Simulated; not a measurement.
# I4In6Rb, a composed functional: a self-consistent calculation at fixed positions

Program: an electronic-structure code (development build), plane waves with its own PAW datasets. The cell is a known structure type with other elements put in, then strained and with its atoms displaced. It was generated, and needn't be a real material.

## Input

Lengths are in Å, energies in eV and positions fractional. Keys for the starting density, mixing and convergence are left out.

```yaml
crystal:
  lattice:
    - [9.238701, 0.189115, -0.007257]
    - [-4.455572, 7.41755, -0.103108]
    - [-0.004029, -0.068433, 4.800035]
  atoms:
    - { symbol: I, position: [0.357752, 0.680696, 0.974221] }
    - { symbol: I, position: [0.814809, 0.20553, 0.479024] }
    - { symbol: I, position: [0.409172, 0.197325, 0.51486] }
    - { symbol: I, position: [0.77813, 0.567176, 0.481153] }
    - { symbol: In, position: [0.171843, 0.814785, 0.502898] }
    - { symbol: In, position: [0.602837, 0.808197, 0.493992] }
    - { symbol: In, position: [0.172779, 0.384816, 0.437841] }
    - { symbol: In, position: [0.543094, 0.472299, 0.066221] }
    - { symbol: In, position: [0.934493, 0.454566, 0.971901] }
    - { symbol: In, position: [0.551932, 0.080344, 0.962586] }
    - { symbol: Rb, position: [0.998605, 0.020279, 0.998926] }
kpoints:
  mp_grid: { grid: [3, 3, 4], shift: [0.5, 0.5, 0.5] }
magnetization:
  spin_polarized: false
scf:
  occupations: { method: fermi_dirac }
  lower_state_search: "off"
hamiltonian:
  pseudopotentials: { kind: paw }
  xc: { exchange: r2scan, correlation: pbe }
total_charge: -2
basis:
  ecutwfc: 500
```

## Result

- Free energy: -67033.9070 eV per cell, -6093.9915 eV per atom (its zero depends on the PAW datasets)
- Energy extrapolated to zero smearing: -67033.8048 eV per cell
- Valence electrons: 157
- k-points at the start of the run: 18
- Spin: not polarised

Electrons near each atom are the smooth valence density's integral over a sphere (radii in Å: I 1.40, In 1.40, Rb 1.40). The spheres may overlap, only waves up to 11 Å⁻¹ are summed, and the values aren't ionic charges.

| Atom | Electrons |
|---|---|
| I 1 | 15.20 |
| I 2 | 15.29 |
| I 3 | 15.26 |
| I 4 | 15.29 |
| In 5 | 11.43 |
| In 6 | 11.47 |
| In 7 | 11.48 |
| In 8 | 11.52 |
| In 9 | 11.46 |
| In 10 | 11.48 |
| Rb 11 | 7.51 |

Long-wave Fourier components of the smooth valence density, as its integral over the cell times exp(-iG·r), in electrons:

| h k l | d, Å | Re | Im |
|---|---|---|---|
| 1 0 0 | 8.016 | -16.3 | 7.04 |
| 1 -1 0 | 7.720 | -17.7 | -0.43 |
| 0 1 0 | 7.505 | -16.3 | -7.11 |
| 0 0 1 | 4.799 | -21.2 | -3.93 |
| 2 -1 0 | 4.616 | -3.62 | 0.17 |
| 1 1 0 | 4.479 | 1.78 | -9.06 |
| 1 -2 0 | 4.323 | -0.81 | -0.72 |
| 1 0 -1 | 4.146 | -10.3 | -5.95 |
| 1 -1 1 | 4.101 | -3.71 | 3.63 |
| 0 1 -1 | 4.096 | -2.68 | 1.77 |
| 1 0 1 | 4.089 | -6.23 | -8.60 |
| 1 -1 -1 | 4.050 | -7.44 | 19.4 |
| 2 0 0 | 4.008 | 1.62 | 8.60 |
| 0 1 1 | 3.992 | -8.71 | 15.9 |

This state isn't known to be the ground state.
